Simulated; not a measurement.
# Sb4Pr2Ni4, PBE: a self-consistent calculation at fixed positions

Program: an electronic-structure code (development build), plane waves with its own PAW datasets. The cell is strained, with displaced atoms. It was generated, and needn't be a real material.

## Input

Lengths are in Å, energies in eV and positions fractional. Keys for the starting density, mixing and convergence are left out.

```yaml
crystal:
  lattice:
    - [-2.190033, 2.222158, 4.952507]
    - [4.383576, -0.015646, 0.008446]
    - [2.158742, 6.514489, -4.899288]
  atoms:
    - { symbol: Sb, position: [0.040586, 0.365227, 0.309643] }
    - { symbol: Sb, position: [0.552012, 0.394101, 0.808484] }
    - { symbol: Sb, position: [0.442401, 0.619416, 0.179577] }
    - { symbol: Sb, position: [0.948248, 0.623613, 0.703301] }
    - { symbol: Pr, position: [0.000557, 0.994959, 0.997441] }
    - { symbol: Pr, position: [0.506024, 0.00811, 0.50109] }
    - { symbol: Ni, position: [0.111306, 0.235996, 0.619941] }
    - { symbol: Ni, position: [0.628481, 0.24665, 0.123682] }
    - { symbol: Ni, position: [0.357678, 0.736227, 0.867353] }
    - { symbol: Ni, position: [0.865284, 0.737967, 0.367662] }
kpoints:
  mp_grid: { grid: [4, 5, 3], shift: [0.5, 0.5, 0.0] }
magnetization:
  spin_polarized: false
scf:
  occupations: { method: fermi_dirac }
  lower_state_search: "off"
hamiltonian:
  pseudopotentials: { kind: paw }
  xc: pbe
basis:
  ecutwfc: 420
```

## Result

- Free energy: -63169.3224 eV per cell, -6316.9322 eV per atom (its zero depends on the PAW datasets)
- Energy extrapolated to zero smearing: -63168.8511 eV per cell
- Valence electrons: 158
- k-points at the start of the run: 30
- Spin: not polarised

Electrons near each atom are the smooth valence density's integral over a sphere (radii in Å: Sb 1.40, Pr 1.40, Ni 1.38). The spheres may overlap, only waves up to 11 Å⁻¹ are summed, and the values aren't ionic charges.

| Atom | Electrons |
|---|---|
| Sb 1 | 13.51 |
| Sb 2 | 13.54 |
| Sb 3 | 13.49 |
| Sb 4 | 13.57 |
| Pr 5 | 10.49 |
| Pr 6 | 10.45 |
| Ni 7 | 17.84 |
| Ni 8 | 17.91 |
| Ni 9 | 17.99 |
| Ni 10 | 17.83 |

Long-wave Fourier components of the smooth valence density, as the integral over the cell of the density times exp(-iG·r), in electrons:

| h k l | d, Å | Re | Im |
|---|---|---|---|
| 0 0 1 | 7.955 | 1.51 | 0.76 |
| 1 0 0 | 5.293 | 2.24 | 1.54 |
| 1 0 -1 | 4.943 | -48.6 | -2.14 |
| 1 0 1 | 4.014 | -9.38 | -0.84 |
| 0 1 0 | 4.013 | -16.6 | -0.02 |
| 1 -1 -1 | 4.001 | -12.5 | -1.16 |
| 0 0 2 | 3.978 | -17.9 | 0.30 |
| 1 -1 0 | 3.855 | 0.09 | 0.32 |
| 0 1 1 | 3.839 | -4.58 | 1.57 |
| 1 0 -2 | 3.586 | -1.73 | -3.14 |
| 0 1 -1 | 3.372 | -0.23 | 2.77 |
| 1 -1 -2 | 3.348 | -1.53 | 1.52 |
| 1 -1 1 | 3.105 | -7.79 | -0.40 |
| 0 1 2 | 3.083 | -7.35 | -7.75 |

This state isn't known to be the ground state. Spin polarisation was switched off, and a magnetic state may lie much lower.
